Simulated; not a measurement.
# KOCS, HSE06: a self-consistent calculation at fixed positions

Program: an electronic-structure code (development build), plane waves with its own PAW datasets. The cell is a known structure type with other elements put in, at an estimated volume. It was generated, and needn't be a real material.

## Input

Lengths are in Å, energies in eV and positions fractional. Keys for the starting density, mixing and convergence are left out.

```yaml
crystal:
  lattice:
    - [1.422129, -4.087238, 0.0]
    - [0.0, 2.291027, -3.671398]
    - [5.162361, 4.087238, 0.0]
  atoms:
    - { symbol: K, position: [0.5, 0.5, 0.5] }
    - { symbol: O, position: [0.92, 0.08, 0.76] }
    - { symbol: C, position: [0.995, 0.005, 0.985] }
    - { symbol: S, position: [0.075, 0.925, 0.225] }
kpoints:
  mp_grid: { grid: [3, 3, 2], shift: [0, 0, 0] }
magnetization:
  spin_polarized: false
scf:
  occupations: { method: fermi_dirac }
hamiltonian:
  pseudopotentials: { kind: paw }
  xc: hse06
basis:
  ecutwfc: 420
```

## Result

The hybrid ran on the mesh above. Its free energy and density were then corrected to a 5×5×3 mesh, by adding the change that a PBE run showed between the two meshes.

- Free energy: -3256.7350 eV per cell, -814.1838 eV per atom (its zero depends on the PAW datasets)
- Valence electrons: 25
- k-points at the start of the run: 8
- Spin: not polarised

Electrons near each atom are the smooth valence density's integral over a sphere (radii in Å: K 1.40, O 0.95, C 1.06, S 1.32). The spheres may overlap, only waves up to 11 Å⁻¹ are summed, and the values aren't ionic charges.

| Atom | Electrons |
|---|---|
| K 1 | 7.86 |
| O 2 | 5.73 |
| C 3 | 4.55 |
| S 4 | 6.06 |

Long-wave Fourier components of the smooth valence density, as its integral over the cell times exp(-iG·r), in electrons:

| h k l | d, Å | Re | Im |
|---|---|---|---|
| 0 0 1 | 6.092 | -2.95 | 1.08 |
| 1 -1 -1 | 3.671 | 4.16 | -0.95 |
| 0 1 0 | 3.671 | 4.13 | -0.96 |
| 1 0 0 | 3.671 | 4.13 | 0.96 |
| 1 0 -1 | 3.467 | 12.7 | -1.66 |
| 0 1 1 | 3.467 | 12.7 | 1.66 |
| 1 -1 0 | 3.467 | 12.7 | 1.65 |
| 0 0 2 | 3.046 | 0.19 | 0.02 |
| 0 1 -1 | 2.898 | 4.42 | -1.75 |
| 1 -1 -2 | 2.898 | 4.41 | -1.75 |
| 1 0 1 | 2.898 | 4.42 | 1.75 |
| 1 0 -2 | 2.617 | -7.26 | -1.10 |
| 0 1 2 | 2.617 | -7.26 | 1.10 |
| 1 -1 1 | 2.617 | -7.26 | 1.10 |

This state isn't known to be the ground state.
